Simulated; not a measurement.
# Nd5Co2B6, r2SCAN: a self-consistent calculation at fixed positions

Program: an electronic-structure code (development build), plane waves with its own PAW datasets. The cell is a known structure type with other elements put in, then strained and with its atoms displaced. It was generated, and needn't be a real material.

## Input

Lengths are in Å, energies in eV and positions fractional. Keys for the starting density, mixing and convergence are left out.

```yaml
crystal:
  lattice:
    - [2.694799, 4.725913, 0.029064]
    - [-2.851645, 4.816468, 0.037838]
    - [0.039291, -3.123599, 8.227399]
  atoms:
    - { symbol: Nd, position: [0.248248, 0.248637, 0.759828] }
    - { symbol: Nd, position: [0.744475, 0.754605, 0.241292] }
    - { symbol: Co, position: [0.142924, 0.101548, 0.338266] }
    - { symbol: Co, position: [0.890873, 0.901155, 0.663712] }
    - { symbol: B, position: [0.856849, 0.148044, 0.490491] }
    - { symbol: B, position: [0.515134, 0.85259, 0.498145] }
    - { symbol: B, position: [0.12402, 0.501007, 0.492729] }
    - { symbol: B, position: [0.134974, 0.865021, 0.506431] }
    - { symbol: B, position: [0.489026, 0.149241, 0.503484] }
    - { symbol: B, position: [0.872327, 0.496509, 0.495696] }
    - { symbol: Nd, position: [0.00535, 0.0277, 0.008774] }
    - { symbol: Nd, position: [0.420393, 0.400947, 0.253254] }
    - { symbol: Nd, position: [0.596096, 0.575542, 0.750487] }
kpoints:
  mp_grid: { grid: [4, 4, 3], shift: [0.5, 0.5, 0.0] }
magnetization:
  spin_polarized: false
scf:
  occupations: { method: fermi_dirac, width: 0.0306 }
  lower_state_search: standard
hamiltonian:
  pseudopotentials: { kind: paw }
  xc: r2scan
basis:
  ecutwfc: 500
```

## Result

- Free energy: -47916.5166 eV per cell, -3685.8859 eV per atom (its zero depends on the PAW datasets)
- Energy extrapolated to zero smearing: -47916.4261 eV per cell
- Valence electrons: 122
- k-points at the start of the run: 24
- Spin: not polarised

Electrons near each atom are the smooth valence density's integral over a sphere (radii in Å: Nd 1.40, Co 1.39, B 1.15). The spheres may overlap, only waves up to 11 Å⁻¹ are summed, and the values aren't ionic charges.

| Atom | Electrons |
|---|---|
| Nd 1 | 11.66 |
| Nd 2 | 11.67 |
| Co 3 | 17.06 |
| Co 4 | 16.94 |
| B 5 | 3.17 |
| B 6 | 3.14 |
| B 7 | 3.40 |
| B 8 | 3.14 |
| B 9 | 3.18 |
| B 10 | 3.41 |
| Nd 11 | 11.55 |
| Nd 12 | 11.64 |
| Nd 13 | 11.61 |

Long-wave Fourier components of the smooth valence density, as its integral over the cell times exp(-iG·r), in electrons:

| h k l | d, Å | Re | Im |
|---|---|---|---|
| 0 0 1 | 8.249 | -19.7 | -0.80 |
| 0 1 0 | 4.780 | 18.4 | -3.38 |
| 1 1 -1 | 4.671 | 15.1 | -4.60 |
| 1 0 0 | 4.646 | 15.2 | -1.53 |
| 0 1 -1 | 4.511 | 2.08 | -0.13 |
| 1 1 0 | 4.471 | 1.73 | -2.60 |
| 1 0 -1 | 4.409 | 6.07 | -1.47 |
| 0 0 2 | 4.125 | -28.2 | 0.08 |
| 0 1 1 | 3.841 | -10.3 | -2.04 |
| 1 0 1 | 3.764 | -11.8 | 2.94 |
| 1 1 -2 | 3.752 | -10.1 | 1.93 |
| 1 1 1 | 3.458 | -3.22 | 1.28 |
| 0 1 -2 | 3.452 | -5.14 | 0.80 |
| 1 0 -2 | 3.411 | -5.37 | 2.47 |

This state isn't known to be the ground state.
